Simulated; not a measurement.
# Mn2C2O6, a composed functional: a self-consistent calculation at fixed positions

Program: an electronic-structure code (development build), plane waves with its own PAW datasets. The cell is a known structure type with other elements put in, at an estimated volume. It was generated, and needn't be a real material.

## Input

Lengths are in Å, energies in eV and positions fractional. Keys for the starting density, mixing and convergence are left out.

```yaml
crystal:
  lattice:
    - [4.668086, 0.0, 0.0]
    - [-2.334043, 4.042682, 0.0]
    - [0.0, -2.695118, 4.868711]
  atoms:
    - { symbol: Mn, position: [0.0, 0.0, 0.0] }
    - { symbol: Mn, position: [0.5, 0.0, 0.5] }
    - { symbol: C, position: [0.25, 0.5, 0.75] }
    - { symbol: C, position: [0.75, 0.5, 0.25] }
    - { symbol: O, position: [0.5264, 0.5, 0.75] }
    - { symbol: O, position: [0.25, 0.7764, 0.75] }
    - { symbol: O, position: [0.9736, 0.2236, 0.75] }
    - { symbol: O, position: [0.4736, 0.5, 0.25] }
    - { symbol: O, position: [0.75, 0.2236, 0.25] }
    - { symbol: O, position: [0.0264, 0.7764, 0.25] }
kpoints:
  mp_grid: { grid: [5, 5, 4], shift: [0.0, 0.5, 0.5] }
magnetization:
  spin_polarized: false
scf:
  occupations: { method: methfessel_paxton, width: 0.0197 }
  lower_state_search: "off"
hamiltonian:
  pseudopotentials: { kind: paw }
  xc: { exchange: b88, correlation: lyp }
basis:
  ecutwfc: 420
```

## Result

- Free energy: -11727.8014 eV per cell, -1172.7801 eV per atom (its zero depends on the PAW datasets)
- Energy extrapolated to zero smearing: -11727.8015 eV per cell
- Valence electrons: 74
- k-points at the start of the run: 30
- Spin: not polarised

Electrons near each atom are the smooth valence density's integral over a sphere (radii in Å: Mn 1.40, C 1.06, O 0.95). The spheres may overlap, only waves up to 11 Å⁻¹ are summed, and the values aren't ionic charges.

| Atom | Electrons |
|---|---|
| Mn 1 | 14.60 |
| Mn 2 | 14.60 |
| C 3 | 5.90 |
| C 4 | 5.90 |
| O 5 | 5.97 |
| O 6 | 5.97 |
| O 7 | 5.97 |
| O 8 | 5.97 |
| O 9 | 5.97 |
| O 10 | 5.97 |

Long-wave Fourier components of the smooth valence density, as its integral over the cell times exp(-iG·r), in electrons:

| h k l | d, Å | Re | Im |
|---|---|---|---|
| 0 1 0 | 3.537 | 11.4 | 0.00 |
| 1 0 -1 | 3.537 | 11.4 | 0.00 |
| 1 -1 1 | 3.537 | 11.4 | 0.00 |
| 1 0 1 | 2.710 | 28.6 | 0.00 |
| 1 -1 -1 | 2.710 | 28.6 | 0.00 |
| 0 1 -2 | 2.710 | 28.6 | 0.00 |
| 0 0 2 | 2.434 | -7.74 | 0.00 |
| 1 1 -1 | 2.334 | 11.0 | 0.00 |
| 1 -2 1 | 2.334 | 11.0 | 0.00 |
| 2 -1 0 | 2.334 | 11.0 | 0.00 |
| 1 1 0 | 2.105 | 14.9 | 0.00 |
| 1 -2 0 | 2.105 | -14.9 | 0.00 |
| 1 1 -2 | 2.105 | -14.9 | 0.00 |
| 1 -2 2 | 2.105 | 14.9 | 0.00 |

This state isn't known to be the ground state.
